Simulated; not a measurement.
# Br6C2H2, a composed functional: a self-consistent calculation at fixed positions

Program: an electronic-structure code (development build), plane waves with its own PAW datasets. The cell is a known structure type with other elements put in, at an estimated volume, with no exact symmetry. It was generated, and needn't be a real material.

## Input

Lengths are in Å, energies in eV and positions fractional. Keys for the starting density, mixing and convergence are left out.

```yaml
crystal:
  lattice:
    - [3.25206284, 5.52589514, -0.08470409]
    - [-3.20191607, 5.49694314, -0.0882923]
    - [0.00413354, -0.1150782, 7.28607803]
  atoms:
    - { symbol: Br, position: [0.711102, 0.934006, 0.986895] }
    - { symbol: Br, position: [0.064669, 0.625224, 0.513358] }
    - { symbol: Br, position: [0.353599, 0.699248, 0.994023] }
    - { symbol: Br, position: [0.305649, 0.05079, 0.499901] }
    - { symbol: Br, position: [0.955615, 0.359785, 0.01071] }
    - { symbol: Br, position: [0.652576, 0.300267, 0.513795] }
    - { symbol: C, position: [0.672798, 0.664208, 0.078084] }
    - { symbol: C, position: [0.318583, 0.342962, 0.585478] }
    - { symbol: H, position: [0.667226, 0.659631, 0.236949] }
    - { symbol: H, position: [0.348057, 0.33981, 0.734781] }
kpoints:
  mp_grid: { grid: [3, 3, 3], shift: [0.5, 0.0, 0.5] }
magnetization:
  spin_polarized: false
scf:
  occupations: { method: gaussian, width: 0.0121 }
  lower_state_search: "off"
hamiltonian:
  pseudopotentials: { kind: paw }
  xc:
    exchange: { pbe: { weight: 1.0, kappa: 0.53, mu: 0.1077 } }
    correlation: lda
basis:
  ecutwfc: 420
```

## Result

- Free energy: -17082.6053 eV per cell, -1708.2605 eV per atom (its zero depends on the PAW datasets)
- Energy extrapolated to zero smearing: -17082.6053 eV per cell
- Valence electrons: 52
- k-points at the start of the run: 14
- Spin: not polarised

Electrons near each atom are the smooth valence density's integral over a sphere (radii in Å: Br 1.40, C 1.06, H 0.66). The spheres may overlap, only waves up to 11 Å⁻¹ are summed, and the values aren't ionic charges.

| Atom | Electrons |
|---|---|
| Br 1 | 6.10 |
| Br 2 | 6.29 |
| Br 3 | 6.07 |
| Br 4 | 6.11 |
| Br 5 | 6.13 |
| Br 6 | 6.04 |
| C 7 | 3.85 |
| C 8 | 4.01 |
| H 9 | 0.78 |
| H 10 | 0.86 |

Long-wave Fourier components of the smooth valence density, as its integral over the cell times exp(-iG·r), in electrons:

| h k l | d, Å | Re | Im |
|---|---|---|---|
| 0 0 1 | 7.283 | 0.08 | 1.47 |
| 1 0 0 | 5.591 | -3.25 | -0.37 |
| 0 1 0 | 5.547 | -4.93 | 0.14 |
| 1 1 0 | 5.509 | -4.61 | -0.08 |
| 1 0 -1 | 4.467 | -3.11 | 9.61 |
| 1 1 -1 | 4.462 | 4.61 | -8.88 |
| 0 1 -1 | 4.449 | -3.03 | 9.83 |
| 1 0 1 | 4.404 | 3.93 | 8.66 |
| 0 1 1 | 4.377 | 3.35 | 9.64 |
| 1 1 1 | 4.329 | -4.87 | -8.16 |
| 0 0 2 | 3.642 | 23.4 | -5.88 |
| 1 -1 0 | 3.227 | -3.01 | 0.84 |
| 2 1 0 | 3.205 | -3.20 | 0.44 |
| 1 2 0 | 3.180 | -2.17 | -0.50 |

This state isn't known to be the ground state.
